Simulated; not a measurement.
# Ce12Al4, PBE: a self-consistent calculation at fixed positions

Program: an electronic-structure code (development build), plane waves with its own PAW datasets. The cell is strained, with displaced atoms. It was generated, and needn't be a real material.

## Input

Lengths are in Å, energies in eV and positions fractional. Keys for the starting density, mixing and convergence are left out.

```yaml
crystal:
  lattice:
    - [12.73524727, 0.01018398, 0.13257226]
    - [0.00436199, 5.4356655, 0.25212661]
    - [0.11065219, 0.32331081, 7.06347095]
  atoms:
    - { symbol: Ce, position: [0.64898541, 0.24503155, 0.49577293] }
    - { symbol: Ce, position: [0.34834143, 0.7530416, 0.50604259] }
    - { symbol: Ce, position: [0.18986441, 0.24538614, 0.03916696] }
    - { symbol: Ce, position: [0.81085294, 0.74166786, 0.95760506] }
    - { symbol: Ce, position: [0.43461333, 0.25050715, 0.78837185] }
    - { symbol: Ce, position: [0.56505376, 0.74270533, 0.20715005] }
    - { symbol: Al, position: [0.15867247, 0.25094895, 0.49599534] }
    - { symbol: Al, position: [0.83941801, 0.74652544, 0.49692136] }
    - { symbol: Ce, position: [0.93663386, 0.24185097, 0.2232014] }
    - { symbol: Ce, position: [0.06377975, 0.75544437, 0.78035261] }
    - { symbol: Al, position: [0.68961995, 0.25457022, 0.94291329] }
    - { symbol: Al, position: [0.30964374, 0.75214407, 0.04989164] }
    - { symbol: Ce, position: [0.40523054, 0.24063433, 0.26307776] }
    - { symbol: Ce, position: [0.59652283, 0.75348135, 0.73545559] }
    - { symbol: Ce, position: [0.92449373, 0.2591166, 0.7309682] }
    - { symbol: Ce, position: [0.07103445, 0.74209914, 0.25729225] }
kpoints:
  mp_grid: { grid: [2, 4, 3], shift: [0.5, 0.0, 0.0] }
magnetization:
  spin_polarized: false
scf:
  occupations: { method: fermi_dirac }
  lower_state_search: "off"
hamiltonian:
  pseudopotentials: { kind: paw }
  xc: pbe
basis:
  ecutwfc: 420
```

## Result

- Free energy: -81057.1689 eV per cell, -5066.0731 eV per atom (its zero depends on the PAW datasets)
- Energy extrapolated to zero smearing: -81055.9585 eV per cell
- Valence electrons: 156
- k-points at the start of the run: 12
- Spin: not polarised

Electrons near each atom are the smooth valence density's integral over a sphere (radii in Å: Ce 1.40, Al 1.40). The spheres may overlap, only waves up to 11 Å⁻¹ are summed, and the values aren't ionic charges.

| Atom | Electrons |
|---|---|
| Ce 1 | 9.40 |
| Ce 2 | 9.39 |
| Ce 3 | 9.43 |
| Ce 4 | 9.43 |
| Ce 5 | 9.40 |
| Ce 6 | 9.39 |
| Al 7 | 1.83 |
| Al 8 | 1.84 |
| Ce 9 | 9.40 |
| Ce 10 | 9.39 |
| Al 11 | 1.93 |
| Al 12 | 1.92 |
| Ce 13 | 9.49 |
| Ce 14 | 9.50 |
| Ce 15 | 9.41 |
| Ce 16 | 9.43 |

Long-wave Fourier components of the smooth valence density, as its integral over the cell times exp(-iG·r), in electrons:

| h k l | d, Å | Re | Im |
|---|---|---|---|
| 1 0 0 | 12.732 | -2.23 | 0.22 |
| 0 0 1 | 7.039 | 4.32 | 0.26 |
| 2 0 0 | 6.366 | 19.9 | 0.16 |
| 1 0 1 | 6.229 | 2.79 | -0.68 |
| 1 0 -1 | 6.094 | 22.4 | -0.11 |
| 0 1 0 | 5.418 | 0.27 | 0.00 |
| 1 -1 0 | 4.986 | 3.24 | -1.23 |
| 1 1 0 | 4.985 | -4.59 | -0.67 |
| 2 0 1 | 4.784 | -4.01 | -1.32 |
| 2 0 -1 | 4.662 | -3.30 | 0.18 |
| 0 1 1 | 4.498 | -4.11 | 0.51 |
| 1 1 1 | 4.263 | -21.9 | -0.37 |
| 3 0 0 | 4.244 | 6.98 | 0.43 |
| 1 -1 -1 | 4.220 | 17.6 | -0.68 |

This state isn't known to be the ground state.
